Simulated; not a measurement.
# InP, r2SCAN: a self-consistent calculation at fixed positions

Program: an electronic-structure code (development build), plane waves with its own PAW datasets. The cell is a known structure type with other elements put in, at an estimated volume. It was generated, and needn't be a real material.

## Input

Lengths are in Å, energies in eV and positions fractional. Keys for the starting density, mixing and convergence are left out.

```yaml
crystal:
  lattice:
    - [0.0, 2.970718, 2.970718]
    - [2.970718, 0.0, 2.970718]
    - [2.970718, 2.970718, 0.0]
  atoms:
    - { symbol: In, position: [0.0, 0.0, 0.0] }
    - { symbol: P, position: [0.25, 0.25, 0.25] }
kpoints:
  mp_grid: { grid: [5, 5, 5], shift: [0.0, 0.0, 0.0] }
magnetization:
  spin_polarized: false
scf:
  occupations: { method: fermi_dirac }
  lower_state_search: "off"
hamiltonian:
  pseudopotentials: { kind: paw }
  xc: r2scan
basis:
  ecutwfc: 500
```

## Result

- Free energy: -6371.7055 eV per cell, -3185.8527 eV per atom (its zero depends on the PAW datasets)
- Energy extrapolated to zero smearing: -6371.7053 eV per cell
- Valence electrons: 18
- k-points at the start of the run: 10
- Spin: not polarised

Electrons near each atom are the smooth valence density's integral over a sphere (radii in Å: In 1.40, P 1.39). The spheres may overlap, only waves up to 11 Å⁻¹ are summed, and the values aren't ionic charges.

| Atom | Electrons |
|---|---|
| In 1 | 11.51 |
| P 2 | 4.56 |

Long-wave Fourier components of the smooth valence density, as its integral over the cell times exp(-iG·r), in electrons:

| h k l | d, Å | Re | Im |
|---|---|---|---|
| 0 1 0 | 3.430 | 8.38 | -2.37 |
| 1 0 0 | 3.430 | 8.38 | -2.37 |
| 0 0 1 | 3.430 | 8.38 | -2.37 |
| 1 1 1 | 3.430 | 8.38 | 2.37 |
| 0 1 1 | 2.971 | 5.73 | 0.00 |
| 1 0 1 | 2.971 | 5.73 | 0.00 |
| 1 1 0 | 2.971 | 5.73 | 0.00 |
| 0 1 -1 | 2.101 | 5.53 | 0.00 |
| 1 0 -1 | 2.101 | 5.53 | 0.00 |
| 1 1 2 | 2.101 | 5.53 | 0.00 |
| 1 2 1 | 2.101 | 5.53 | 0.00 |
| 1 -1 0 | 2.101 | 5.53 | 0.00 |
| 2 1 1 | 2.101 | 5.53 | 0.00 |
| 0 2 1 | 1.791 | 3.98 | -0.02 |

This state isn't known to be the ground state.
